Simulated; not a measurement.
# RuZr, a composed functional: a self-consistent calculation at fixed positions

Program: an electronic-structure code (development build), plane waves with its own PAW datasets. The cell is strained, with displaced atoms. It was generated, and needn't be a real material.

## Input

Lengths are in Å, energies in eV and positions fractional. Keys for the starting density, mixing and convergence are left out.

```yaml
crystal:
  lattice:
    - [3.195268, 0.036711, 0.081639]
    - [0.036711, 3.202775, -0.007212]
    - [0.081639, -0.007212, 3.281269]
  atoms:
    - { symbol: Ru, position: [0.010699, 0.010952, 0.957052], spin: 2.0 }
    - { symbol: Zr, position: [0.451129, 0.489485, 0.444804], spin: 0.0 }
kpoints:
  mp_grid: { grid: [3, 3, 3], shift: [0, 0, 0] }
magnetization:
  spin_polarized: true
scf:
  occupations: { method: fermi_dirac, width: 0.0943 }
hamiltonian:
  pseudopotentials: { kind: paw }
  xc:
    exchange: pbe
    correlation: pbe
    exx: { coeff: 0.226, omega: 0.131 }
basis:
  ecutwfc: 420
```

## Result

The hybrid ran on the mesh above. Its free energy and density were then corrected to a 6×6×6 mesh, by adding the change that a PBE run showed between the two meshes.

- Free energy: -10067.5757 eV per cell, -5033.7878 eV per atom (its zero depends on the PAW datasets)
- Valence electrons: 28
- k-points at the start of the run: 14
- Spin: collinear, with every site's spin moment under 0.01 μB

Electrons near each atom are the smooth valence density's integral over a sphere (radii in Å: Ru 1.40, Zr 1.40). The spheres may overlap, only waves up to 11 Å⁻¹ are summed, and the values aren't ionic charges.

| Atom | Electrons |
|---|---|
| Ru 1 | 15.36 |
| Zr 2 | 10.23 |

Long-wave Fourier components of the smooth valence density, as its integral over the cell times exp(-iG·r), in electrons:

| h k l | d, Å | Re | Im |
|---|---|---|---|
| 0 0 1 | 3.278 | 3.99 | 0.58 |
| 0 1 0 | 3.202 | 3.91 | -1.14 |
| 1 0 0 | 3.192 | 4.19 | -2.64 |
| 1 0 1 | 2.347 | 10.5 | 4.00 |
| 0 1 -1 | 2.297 | 10.5 | -3.47 |
| 1 1 0 | 2.287 | 10.7 | 0.49 |
| 0 1 1 | 2.284 | 10.5 | 3.00 |
| 1 -1 0 | 2.235 | 10.5 | 0.92 |
| 1 0 -1 | 2.231 | 10.2 | -2.41 |
| 1 1 1 | 1.905 | 3.02 | -1.18 |
| 1 -1 1 | 1.881 | 2.60 | -0.16 |
| 1 1 -1 | 1.848 | 1.86 | -2.00 |
| 1 -1 -1 | 1.814 | 2.04 | -0.99 |
| 0 0 2 | 1.639 | 4.74 | 3.18 |

This state isn't known to be the ground state.
